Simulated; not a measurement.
# C4O8Rb4, PBE: a self-consistent calculation at fixed positions

Program: an electronic-structure code (development build), plane waves with its own PAW datasets. The cell is strained, with displaced atoms. It was generated, and needn't be a real material.

## Input

Lengths are in Å, energies in eV and positions fractional. Keys for the starting density, mixing and convergence are left out.

```yaml
crystal:
  lattice:
    - [11.062074, -0.114421, -0.040573]
    - [-0.063807, 6.335847, 0.001063]
    - [-0.013019, 0.000612, 3.492159]
  atoms:
    - { symbol: C, position: [0.437994, 0.056128, 0.004153] }
    - { symbol: C, position: [0.558002, 0.92885, 0.997803] }
    - { symbol: C, position: [0.936402, 0.443529, 0.014136] }
    - { symbol: C, position: [0.060974, 0.560766, 0.003809] }
    - { symbol: O, position: [0.450987, 0.257733, 0.9944] }
    - { symbol: O, position: [0.550126, 0.740388, 0.010179] }
    - { symbol: O, position: [0.955171, 0.245897, 0.010354] }
    - { symbol: O, position: [0.048657, 0.749386, 0.006054] }
    - { symbol: O, position: [0.347732, 0.968686, 0.9942] }
    - { symbol: O, position: [0.65262, 0.032487, 0.992874] }
    - { symbol: O, position: [0.850739, 0.530096, 0.003502] }
    - { symbol: O, position: [0.153311, 0.474307, 0.009147] }
    - { symbol: Rb, position: [0.341459, 0.590316, 0.492073] }
    - { symbol: Rb, position: [0.650134, 0.414036, 0.488431] }
    - { symbol: Rb, position: [0.848674, 0.904487, 0.509373] }
    - { symbol: Rb, position: [0.152953, 0.097063, 0.495442] }
kpoints:
  mp_grid: { grid: [2, 3, 5], shift: [0.5, 0.0, 0.5] }
magnetization:
  spin_polarized: false
scf:
  occupations: { method: fermi_dirac }
  lower_state_search: "off"
hamiltonian:
  pseudopotentials: { kind: paw }
  xc: pbe
basis:
  ecutwfc: 420
```

## Result

- Free energy: -18614.7945 eV per cell, -1163.4247 eV per atom (its zero depends on the PAW datasets)
- Energy extrapolated to zero smearing: -18614.7945 eV per cell
- Valence electrons: 100
- k-points at the start of the run: 15
- Spin: not polarised

Electrons near each atom are the smooth valence density's integral over a sphere (radii in Å: C 1.06, O 0.95, Rb 1.40). The spheres may overlap, only waves up to 11 Å⁻¹ are summed, and the values aren't ionic charges.

| Atom | Electrons |
|---|---|
| C 1 | 6.14 |
| C 2 | 6.05 |
| C 3 | 6.36 |
| C 4 | 6.31 |
| O 5 | 5.93 |
| O 6 | 6.07 |
| O 7 | 5.96 |
| O 8 | 6.07 |
| O 9 | 6.20 |
| O 10 | 6.03 |
| O 11 | 6.25 |
| O 12 | 6.14 |
| Rb 13 | 7.49 |
| Rb 14 | 7.49 |
| Rb 15 | 7.48 |
| Rb 16 | 7.48 |

Long-wave Fourier components of the smooth valence density, as the integral over the cell of the density times exp(-iG·r), in electrons:

| h k l | d, Å | Re | Im |
|---|---|---|---|
| 1 0 0 | 11.060 | 0.29 | -0.50 |
| 0 1 0 | 6.335 | -1.03 | 0.51 |
| 1 -1 0 | 5.546 | -9.44 | 0.11 |
| 2 0 0 | 5.530 | 10.8 | -0.24 |
| 1 1 0 | 5.449 | -10.2 | 0.13 |
| 2 -1 0 | 4.209 | 0.80 | 0.70 |
| 2 1 0 | 4.125 | -0.94 | 0.28 |
| 3 0 0 | 3.687 | 0.40 | 1.09 |
| 0 0 1 | 3.492 | 29.6 | -1.41 |
| 1 0 -1 | 3.337 | 0.22 | 0.60 |
| 1 0 1 | 3.323 | -0.23 | -0.60 |
| 3 -1 0 | 3.215 | 0.53 | -0.84 |
| 0 2 0 | 3.167 | 12.1 | -0.62 |
| 3 1 0 | 3.159 | -0.58 | -1.12 |

This state isn't known to be the ground state.
